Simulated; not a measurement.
# Ir4Ho2, a composed functional: a self-consistent calculation at fixed positions

Program: an electronic-structure code (development build), plane waves with its own PAW datasets. The cell is a known structure type with other elements put in, at an estimated volume. It was generated, and needn't be a real material.

## Input

Lengths are in Å, energies in eV and positions fractional. Keys for the starting density, mixing and convergence are left out.

```yaml
crystal:
  lattice:
    - [0.0, 3.74179, 3.74179]
    - [3.74179, 0.0, 3.74179]
    - [3.74179, 3.74179, 0.0]
  atoms:
    - { symbol: Ir, position: [0.625, 0.625, 0.625] }
    - { symbol: Ir, position: [0.125, 0.625, 0.625] }
    - { symbol: Ir, position: [0.625, 0.625, 0.125] }
    - { symbol: Ir, position: [0.625, 0.125, 0.625] }
    - { symbol: Ho, position: [0.0, 0.0, 0.0] }
    - { symbol: Ho, position: [0.25, 0.25, 0.25] }
kpoints:
  mp_grid: { grid: [3, 3, 3], shift: [0, 0, 0] }
magnetization:
  spin_polarized: false
scf:
  occupations: { method: gaussian, width: 0.0223 }
hamiltonian:
  pseudopotentials: { kind: paw }
  xc: { exchange: pbe, correlation: pbe, exx: { coeff: 0.209 } }
basis:
  ecutwfc: 420
```

## Result

The hybrid ran on the mesh above. Its free energy and density were then corrected to a 4×4×4 mesh, by adding the change that a PBE run showed between the two meshes.

- Free energy: -70368.5334 eV per cell, -11728.0889 eV per atom (its zero depends on the PAW datasets)
- Valence electrons: 110
- Spin: not polarised

Electrons near each atom are the smooth valence density's integral over a sphere (radii in Å: Ir 1.40, Ho 1.40). The spheres may overlap, only waves up to 11 Å⁻¹ are summed, and the values aren't ionic charges.

| Atom | Electrons |
|---|---|
| Ir 1 | 16.25 |
| Ir 2 | 16.25 |
| Ir 3 | 16.25 |
| Ir 4 | 16.25 |
| Ho 5 | 18.93 |
| Ho 6 | 18.93 |

Long-wave Fourier components of the smooth valence density, as its integral over the cell times exp(-iG·r), in electrons:

| h k l | d, Å | Re | Im |
|---|---|---|---|
| 0 0 1 | 4.321 | -1.94 | 1.94 |
| 0 1 0 | 4.321 | -1.94 | 1.94 |
| 1 0 0 | 4.321 | -1.94 | 1.94 |
| 1 1 1 | 4.321 | -1.94 | -1.94 |
| 0 1 -1 | 2.646 | 24.3 | 0.00 |
| 1 0 -1 | 2.646 | 24.3 | 0.00 |
| 1 1 2 | 2.646 | 24.3 | 0.00 |
| 1 2 1 | 2.646 | 24.3 | 0.00 |
| 1 -1 0 | 2.646 | 24.3 | 0.00 |
| 2 1 1 | 2.646 | 24.3 | 0.00 |
| 0 1 2 | 2.256 | 20.5 | 20.5 |
| 0 2 1 | 2.256 | 20.5 | 20.5 |
| 1 0 2 | 2.256 | 20.5 | 20.5 |
| 1 1 -1 | 2.256 | 20.5 | -20.5 |

This state isn't known to be the ground state.
